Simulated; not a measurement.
# Sb4Os2, a composed functional: a self-consistent calculation at fixed positions

Program: an electronic-structure code (development build), plane waves with its own PAW datasets. The cell matches entry 1538912 of the Crystallography Open Database, at 0.962 times its volume per atom.

## Input

Lengths are in Å, energies in eV and positions fractional. Keys for the starting density, mixing and convergence are left out.

```yaml
crystal:
  lattice:
    - [5.83617914, 0.0, 0.0]
    - [0.0, 6.56767589, 0.0]
    - [0.0, 0.0, 3.15501159]
  atoms:
    - { symbol: Sb, position: [0.18, 0.36, 0.0] }
    - { symbol: Sb, position: [0.82, 0.64, 0.0] }
    - { symbol: Sb, position: [0.68, 0.14, 0.5] }
    - { symbol: Sb, position: [0.32, 0.86, 0.5] }
    - { symbol: Os, position: [0.0, 0.0, 0.0] }
    - { symbol: Os, position: [0.5, 0.5, 0.5] }
kpoints:
  mp_grid: { grid: [3, 3, 6], shift: [0.5, 0.0, 0.5] }
magnetization:
  spin_polarized: false
scf:
  occupations: { method: cold, width: 0.1813 }
  lower_state_search: "off"
hamiltonian:
  pseudopotentials: { kind: paw }
  xc:
    exchange: { pbe: { weight: 1.0, kappa: 1.065, mu: 0.1431 } }
    correlation: pbe
basis:
  ecutwfc: 420
```

## Result

- Free energy: -48213.7804 eV per cell, -8035.6301 eV per atom (its zero depends on the PAW datasets)
- Energy extrapolated to zero smearing: -48213.7804 eV per cell
- Valence electrons: 92
- k-points at the start of the run: 12
- Spin: not polarised

Electrons near each atom are the smooth valence density's integral over a sphere (radii in Å: Sb 1.40, Os 1.40). The spheres may overlap, only waves up to 11 Å⁻¹ are summed, and the values aren't ionic charges.

| Atom | Electrons |
|---|---|
| Sb 1 | 13.37 |
| Sb 2 | 13.37 |
| Sb 3 | 13.37 |
| Sb 4 | 13.37 |
| Os 5 | 15.13 |
| Os 6 | 15.13 |

Long-wave Fourier components of the smooth valence density, as its integral over the cell times exp(-iG·r), in electrons:

| h k l | d, Å | Re | Im |
|---|---|---|---|
| 1 1 0 | 4.363 | 12.0 | 0.00 |
| 1 -1 0 | 4.363 | 12.0 | 0.00 |
| 0 2 0 | 3.284 | 12.7 | 0.00 |
| 2 0 0 | 2.918 | -4.41 | 0.00 |
| 1 2 0 | 2.862 | 30.1 | 0.00 |
| 1 -2 0 | 2.862 | -30.1 | 0.00 |
| 0 1 1 | 2.844 | -4.36 | 0.00 |
| 0 1 -1 | 2.844 | -4.36 | 0.00 |
| 1 0 1 | 2.775 | 31.1 | 0.00 |
| 1 0 -1 | 2.775 | 31.1 | 0.00 |
| 2 1 0 | 2.667 | -19.0 | 0.00 |
| 2 -1 0 | 2.667 | 19.0 | 0.00 |
| 1 1 1 | 2.557 | -21.4 | 0.00 |
| 1 1 -1 | 2.557 | -21.4 | 0.00 |

This state isn't known to be the ground state.
